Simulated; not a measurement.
# Ba4Hg4, r2SCAN: a self-consistent calculation at fixed positions

Program: an electronic-structure code (development build), plane waves with its own PAW datasets. The cell is a known structure type with other elements put in, then strained and with its atoms displaced. It was generated, and needn't be a real material.

## Input

Lengths are in Å, energies in eV and positions fractional. Keys for the starting density, mixing and convergence are left out.

```yaml
crystal:
  lattice:
    - [3.8956, 5.835559, 0.008861]
    - [3.988855, -5.8977, -0.075325]
    - [0.048161, -0.04065, -5.816902]
  atoms:
    - { symbol: Ba, position: [0.424112, 0.587332, 0.774343] }
    - { symbol: Ba, position: [0.630196, 0.37119, 0.274939] }
    - { symbol: Hg, position: [0.259683, 0.141314, 0.746895] }
    - { symbol: Hg, position: [0.724801, 0.852205, 0.252058] }
    - { symbol: Hg, position: [0.085278, 0.298355, 0.278945] }
    - { symbol: Hg, position: [0.878054, 0.703872, 0.748108] }
    - { symbol: Ba, position: [0.816856, 0.176038, 0.785479] }
    - { symbol: Ba, position: [0.163649, 0.791277, 0.201714] }
kpoints:
  mp_grid: { grid: [3, 3, 3], shift: [0.0, 0.0, 0.5] }
magnetization:
  spin_polarized: false
scf:
  occupations: { method: fermi_dirac }
  lower_state_search: "off"
hamiltonian:
  pseudopotentials: { kind: paw }
  xc: r2scan
basis:
  ecutwfc: 500
```

## Result

- Free energy: -79172.2498 eV per cell, -9896.5312 eV per atom (its zero depends on the PAW datasets)
- Energy extrapolated to zero smearing: -79172.1222 eV per cell
- Valence electrons: 120
- k-points at the start of the run: 14
- Spin: not polarised

Electrons near each atom are the smooth valence density's integral over a sphere (radii in Å: Ba 1.40, Hg 1.40). The spheres may overlap, only waves up to 11 Å⁻¹ are summed, and the values aren't ionic charges.

| Atom | Electrons |
|---|---|
| Ba 1 | 7.44 |
| Ba 2 | 7.40 |
| Hg 3 | 18.65 |
| Hg 4 | 18.63 |
| Hg 5 | 18.62 |
| Hg 6 | 18.66 |
| Ba 7 | 7.40 |
| Ba 8 | 7.39 |

Long-wave Fourier components of the smooth valence density, as its integral over the cell times exp(-iG·r), in electrons:

| h k l | d, Å | Re | Im |
|---|---|---|---|
| 0 1 0 | 6.591 | 5.17 | -0.49 |
| 1 0 0 | 6.496 | 19.6 | 5.62 |
| 1 -1 0 | 5.866 | 31.1 | 1.56 |
| 0 0 1 | 5.816 | -0.23 | 0.43 |
| 0 1 1 | 4.409 | -0.30 | 5.06 |
| 1 0 1 | 4.346 | 8.16 | -2.01 |
| 1 0 -1 | 4.320 | -10.8 | 2.24 |
| 0 1 -1 | 4.315 | 3.31 | 3.39 |
| 1 -1 -1 | 4.159 | -35.2 | -8.77 |
| 1 -1 1 | 4.101 | 30.2 | 6.26 |
| 1 1 0 | 3.942 | -30.1 | -3.19 |
| 1 -2 0 | 3.525 | -4.74 | -3.80 |
| 2 -1 0 | 3.482 | -3.95 | 2.20 |
| 0 2 0 | 3.295 | -33.1 | -0.74 |

This state isn't known to be the ground state.
